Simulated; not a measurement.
# S8Nd4Cu4, PBE: a self-consistent calculation at fixed positions

Program: an electronic-structure code (development build), plane waves with its own PAW datasets. The cell is a known structure type with other elements put in, then strained and with its atoms displaced. It was generated, and needn't be a real material.

## Input

Lengths are in Å, energies in eV and positions fractional. Keys for the starting density, mixing and convergence are left out.

```yaml
crystal:
  lattice:
    - [6.580194, -0.072123, -0.118302]
    - [-0.079933, 7.10704, 0.024742]
    - [-1.018799, 0.033279, 6.890648]
  atoms:
    - { symbol: S, position: [0.407612, 0.634841, 0.716324] }
    - { symbol: S, position: [0.572434, 0.093507, 0.779579] }
    - { symbol: S, position: [0.595909, 0.390174, 0.265289] }
    - { symbol: S, position: [0.405892, 0.898217, 0.20887] }
    - { symbol: Nd, position: [0.790174, 0.036709, 0.200671] }
    - { symbol: Nd, position: [0.209945, 0.532512, 0.291157] }
    - { symbol: Nd, position: [0.202756, 0.986523, 0.799505] }
    - { symbol: Nd, position: [0.803089, 0.465266, 0.713571] }
    - { symbol: Cu, position: [0.41516, 0.162881, 0.440823] }
    - { symbol: Cu, position: [0.592893, 0.657942, 0.053351] }
    - { symbol: Cu, position: [0.580743, 0.850355, 0.534721] }
    - { symbol: Cu, position: [0.445523, 0.355989, 0.945168] }
    - { symbol: S, position: [0.080747, 0.217496, 0.502187] }
    - { symbol: S, position: [0.924903, 0.718433, 0.998781] }
    - { symbol: S, position: [0.940861, 0.775926, 0.521451] }
    - { symbol: S, position: [0.063103, 0.270754, 0.986559] }
kpoints:
  mp_grid: { grid: [3, 3, 3], shift: [0.0, 0.0, 0.0] }
magnetization:
  spin_polarized: false
scf:
  occupations: { method: fermi_dirac }
  lower_state_search: "off"
hamiltonian:
  pseudopotentials: { kind: paw }
  xc: pbe
basis:
  ecutwfc: 420
```

## Result

- Free energy: -63055.5449 eV per cell, -3940.9716 eV per atom (its zero depends on the PAW datasets)
- Energy extrapolated to zero smearing: -63054.2666 eV per cell
- Valence electrons: 180
- k-points at the start of the run: 14
- Spin: not polarised

Electrons near each atom are the smooth valence density's integral over a sphere (radii in Å: S 1.32, Nd 1.40, Cu 1.40). The spheres may overlap, only waves up to 11 Å⁻¹ are summed, and the values aren't ionic charges.

| Atom | Electrons |
|---|---|
| S 1 | 5.38 |
| S 2 | 5.46 |
| S 3 | 5.44 |
| S 4 | 5.42 |
| Nd 5 | 11.53 |
| Nd 6 | 11.50 |
| Nd 7 | 11.65 |
| Nd 8 | 11.54 |
| Cu 9 | 18.60 |
| Cu 10 | 18.67 |
| Cu 11 | 18.61 |
| Cu 12 | 18.59 |
| S 13 | 5.43 |
| S 14 | 5.42 |
| S 15 | 5.38 |
| S 16 | 5.43 |

Long-wave Fourier components of the smooth valence density, as its integral over the cell times exp(-iG·r), in electrons:

| h k l | d, Å | Re | Im |
|---|---|---|---|
| 0 1 0 | 7.106 | 0.46 | -0.96 |
| 0 0 1 | 6.871 | 1.84 | -1.11 |
| 1 0 0 | 6.491 | -48.3 | 2.51 |
| 1 0 -1 | 5.160 | -0.97 | 1.51 |
| 0 1 1 | 4.955 | -25.6 | -0.33 |
| 0 1 -1 | 4.924 | -27.1 | 0.82 |
| 1 -1 0 | 4.843 | 20.9 | -2.47 |
| 1 1 0 | 4.743 | -20.6 | -1.76 |
| 1 0 1 | 4.374 | -0.15 | 7.61 |
| 1 -1 -1 | 4.218 | 6.20 | -3.22 |
| 1 1 -1 | 4.133 | 10.1 | -3.50 |
| 1 -1 1 | 3.742 | 46.1 | -2.92 |
| 1 1 1 | 3.708 | 48.9 | -0.78 |
| 0 2 0 | 3.553 | -2.92 | -0.78 |

This state isn't known to be the ground state.
